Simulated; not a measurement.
# Pr4Ag4, PBE: a self-consistent calculation at fixed positions

Program: an electronic-structure code (development build), plane waves with its own PAW datasets. The cell is strained, with displaced atoms. It was generated, and needn't be a real material.

## Input

Lengths are in Å, energies in eV and positions fractional. Keys for the starting density, mixing and convergence are left out.

```yaml
crystal:
  lattice:
    - [3.699617, 3.726456, -3.679061]
    - [-3.662118, 3.668597, 3.658701]
    - [3.692471, 0.008569, 3.680484]
  atoms:
    - { symbol: Pr, position: [0.242063, 0.244844, 0.488039] }
    - { symbol: Pr, position: [0.739712, 0.758968, 0.49076] }
    - { symbol: Pr, position: [0.484028, 0.997723, 0.982806] }
    - { symbol: Pr, position: [0.989781, 0.497325, 0.004879] }
    - { symbol: Ag, position: [0.007525, 0.009813, 0.995249] }
    - { symbol: Ag, position: [0.498001, 0.494144, 0.021142] }
    - { symbol: Ag, position: [0.755576, 0.23593, 0.517715] }
    - { symbol: Ag, position: [0.258756, 0.768225, 0.505106] }
kpoints:
  mp_grid: { grid: [3, 3, 4], shift: [0.0, 0.5, 0.0] }
magnetization:
  spin_polarized: false
scf:
  occupations: { method: fermi_dirac }
  lower_state_search: "off"
hamiltonian:
  pseudopotentials: { kind: paw }
  xc: pbe
basis:
  ecutwfc: 420
```

## Result

- Free energy: -58099.5201 eV per cell, -7262.4400 eV per atom (its zero depends on the PAW datasets)
- Energy extrapolated to zero smearing: -58098.5660 eV per cell
- Valence electrons: 128
- k-points at the start of the run: 19
- Spin: not polarised

Electrons near each atom are the smooth valence density's integral over a sphere (radii in Å: Pr 1.40, Ag 1.40). The spheres may overlap, only waves up to 11 Å⁻¹ are summed, and the values aren't ionic charges.

| Atom | Electrons |
|---|---|
| Pr 1 | 10.44 |
| Pr 2 | 10.43 |
| Pr 3 | 10.45 |
| Pr 4 | 10.42 |
| Ag 5 | 18.14 |
| Ag 6 | 18.14 |
| Ag 7 | 18.14 |
| Ag 8 | 18.15 |

Long-wave Fourier components of the smooth valence density, as its integral over the cell times exp(-iG·r), in electrons:

| h k l | d, Å | Re | Im |
|---|---|---|---|
| 1 0 0 | 6.057 | -0.48 | -1.39 |
| 0 1 0 | 5.994 | 4.36 | -1.76 |
| 0 0 1 | 5.213 | -0.06 | 0.13 |
| 1 -1 0 | 5.197 | 0.12 | 0.93 |
| 1 0 1 | 3.960 | -0.63 | 0.29 |
| 1 0 -1 | 3.942 | 1.79 | -2.47 |
| 0 1 1 | 3.935 | -2.65 | 2.12 |
| 0 1 -1 | 3.932 | -4.60 | -5.15 |
| 1 1 0 | 3.697 | 28.6 | -4.60 |
| 1 -1 1 | 3.687 | 28.6 | -8.05 |
| 1 -1 -1 | 3.675 | 28.8 | 2.04 |
| 2 -1 0 | 3.151 | -2.90 | 0.24 |
| 1 -2 0 | 3.124 | -3.85 | 1.72 |
| 2 0 0 | 3.029 | -0.03 | 1.97 |

This state isn't known to be the ground state.
